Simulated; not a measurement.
# Ba4Bi2, PBE: a self-consistent calculation at fixed positions

Program: an electronic-structure code (development build), plane waves with its own PAW datasets. The cell is a known structure type with other elements put in, at an estimated volume. It was generated, and needn't be a real material.

## Input

Lengths are in Å, energies in eV and positions fractional. Keys for the starting density, mixing and convergence are left out.

```yaml
crystal:
  lattice:
    - [0.0, 5.245713, 0.0]
    - [5.245713, 0.0, 0.0]
    - [2.622857, 2.622857, -9.25591]
  atoms:
    - { symbol: Ba, position: [0.5, 0.0, 0.0] }
    - { symbol: Ba, position: [0.0, 0.5, 0.0] }
    - { symbol: Ba, position: [0.329, 0.329, 0.342] }
    - { symbol: Ba, position: [0.671, 0.671, 0.658] }
    - { symbol: Bi, position: [0.138, 0.138, 0.724] }
    - { symbol: Bi, position: [0.862, 0.862, 0.276] }
kpoints:
  mp_grid: { grid: [4, 4, 2], shift: [0.5, 0.5, 0.0] }
magnetization:
  spin_polarized: false
scf:
  occupations: { method: cold, width: 0.014 }
  lower_state_search: "off"
hamiltonian:
  pseudopotentials: { kind: paw }
  xc: pbe
basis:
  ecutwfc: 420
```

## Result

- Free energy: -48595.8819 eV per cell, -8099.3137 eV per atom (its zero depends on the PAW datasets)
- Energy extrapolated to zero smearing: -48595.8819 eV per cell
- Valence electrons: 70
- k-points at the start of the run: 12
- Spin: not polarised

Electrons near each atom are the smooth valence density's integral over a sphere (radii in Å: Ba 1.40, Bi 1.40). The spheres may overlap, only waves up to 11 Å⁻¹ are summed, and the values aren't ionic charges.

| Atom | Electrons |
|---|---|
| Ba 1 | 7.42 |
| Ba 2 | 7.42 |
| Ba 3 | 7.35 |
| Ba 4 | 7.35 |
| Bi 5 | 12.97 |
| Bi 6 | 12.97 |

Long-wave Fourier components of the smooth valence density, as its integral over the cell times exp(-iG·r), in electrons:

| h k l | d, Å | Re | Im |
|---|---|---|---|
| 0 0 1 | 9.256 | 3.44 | 0.00 |
| 0 1 0 | 5.047 | 9.09 | 0.00 |
| 0 1 1 | 5.047 | 9.09 | 0.00 |
| 1 0 0 | 5.047 | 9.09 | 0.00 |
| 1 0 1 | 5.047 | 9.09 | 0.00 |
| 0 0 2 | 4.628 | -14.3 | 0.00 |
| 0 1 -1 | 3.997 | -7.56 | 0.00 |
| 1 0 -1 | 3.997 | -7.56 | 0.00 |
| 0 1 2 | 3.997 | -7.54 | 0.00 |
| 1 0 2 | 3.997 | -7.54 | 0.00 |
| 1 1 1 | 3.709 | 19.6 | 0.00 |
| 1 -1 0 | 3.709 | 19.6 | 0.00 |
| 1 1 0 | 3.443 | -16.0 | 0.00 |
| 1 1 2 | 3.443 | -16.0 | 0.00 |

This state isn't known to be the ground state.
